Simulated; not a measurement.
# Pd3Gd3Mg3, PBE: a self-consistent calculation at fixed positions

Program: an electronic-structure code (development build), plane waves with its own PAW datasets. The cell matches entry 1537261 of the Crystallography Open Database, at 0.979 times its volume per atom.

## Input

Lengths are in Å, energies in eV and positions fractional. Keys for the starting density, mixing and convergence are left out.

```yaml
crystal:
  lattice:
    - [7.447847, 0.0, 0.0]
    - [-3.723923, 6.450028, 0.0]
    - [0.0, 0.0, 4.012365]
  atoms:
    - { symbol: Pd, position: [0.3333, 0.6667, 0.5] }
    - { symbol: Pd, position: [0.6667, 0.3333, 0.5] }
    - { symbol: Gd, position: [0.41365, 0.0, 0.0] }
    - { symbol: Gd, position: [0.58635, 0.58635, 0.0] }
    - { symbol: Gd, position: [0.0, 0.41365, 0.0] }
    - { symbol: Pd, position: [0.0, 0.0, 0.0] }
    - { symbol: Mg, position: [0.7574, 0.0, 0.5] }
    - { symbol: Mg, position: [0.2426, 0.2426, 0.5] }
    - { symbol: Mg, position: [0.0, 0.7574, 0.5] }
kpoints:
  mp_grid: { grid: [3, 3, 5], shift: [0.0, 0.0, 0.0] }
magnetization:
  spin_polarized: false
scf:
  occupations: { method: fermi_dirac }
  lower_state_search: "off"
hamiltonian:
  pseudopotentials: { kind: paw }
  xc: pbe
basis:
  ecutwfc: 420
```

## Result

- Free energy: -54671.5875 eV per cell, -6074.6208 eV per atom (its zero depends on the PAW datasets)
- Energy extrapolated to zero smearing: -54670.2722 eV per cell
- Valence electrons: 138
- k-points at the start of the run: 12
- Spin: not polarised

Electrons near each atom are the smooth valence density's integral over a sphere (radii in Å: Pd 1.40, Gd 1.40, Mg 1.40). The spheres may overlap, only waves up to 11 Å⁻¹ are summed, and the values aren't ionic charges.

| Atom | Electrons |
|---|---|
| Pd 1 | 17.35 |
| Pd 2 | 17.35 |
| Gd 3 | 15.88 |
| Gd 4 | 15.88 |
| Gd 5 | 15.88 |
| Pd 6 | 17.40 |
| Mg 7 | 9.10 |
| Mg 8 | 9.10 |
| Mg 9 | 9.10 |

Long-wave Fourier components of the smooth valence density, as its integral over the cell times exp(-iG·r), in electrons:

| h k l | d, Å | Re | Im |
|---|---|---|---|
| 0 1 0 | 6.450 | -1.23 | 0.00 |
| 1 0 0 | 6.450 | -1.23 | 0.00 |
| 1 -1 0 | 6.450 | -1.25 | 0.00 |
| 0 0 1 | 4.012 | 0.72 | 0.00 |
| 1 1 0 | 3.724 | 18.1 | -8.82 |
| 1 -2 0 | 3.724 | 18.1 | -8.82 |
| 2 -1 0 | 3.724 | 18.1 | 8.82 |
| 0 1 1 | 3.407 | 9.14 | 0.00 |
| 0 1 -1 | 3.407 | 9.14 | 0.00 |
| 1 0 1 | 3.407 | 9.14 | 0.00 |
| 1 0 -1 | 3.407 | 9.14 | 0.00 |
| 1 -1 1 | 3.407 | 9.15 | 0.00 |
| 1 -1 -1 | 3.407 | 9.15 | 0.00 |
| 0 2 0 | 3.225 | 14.3 | 0.00 |

This state isn't known to be the ground state.
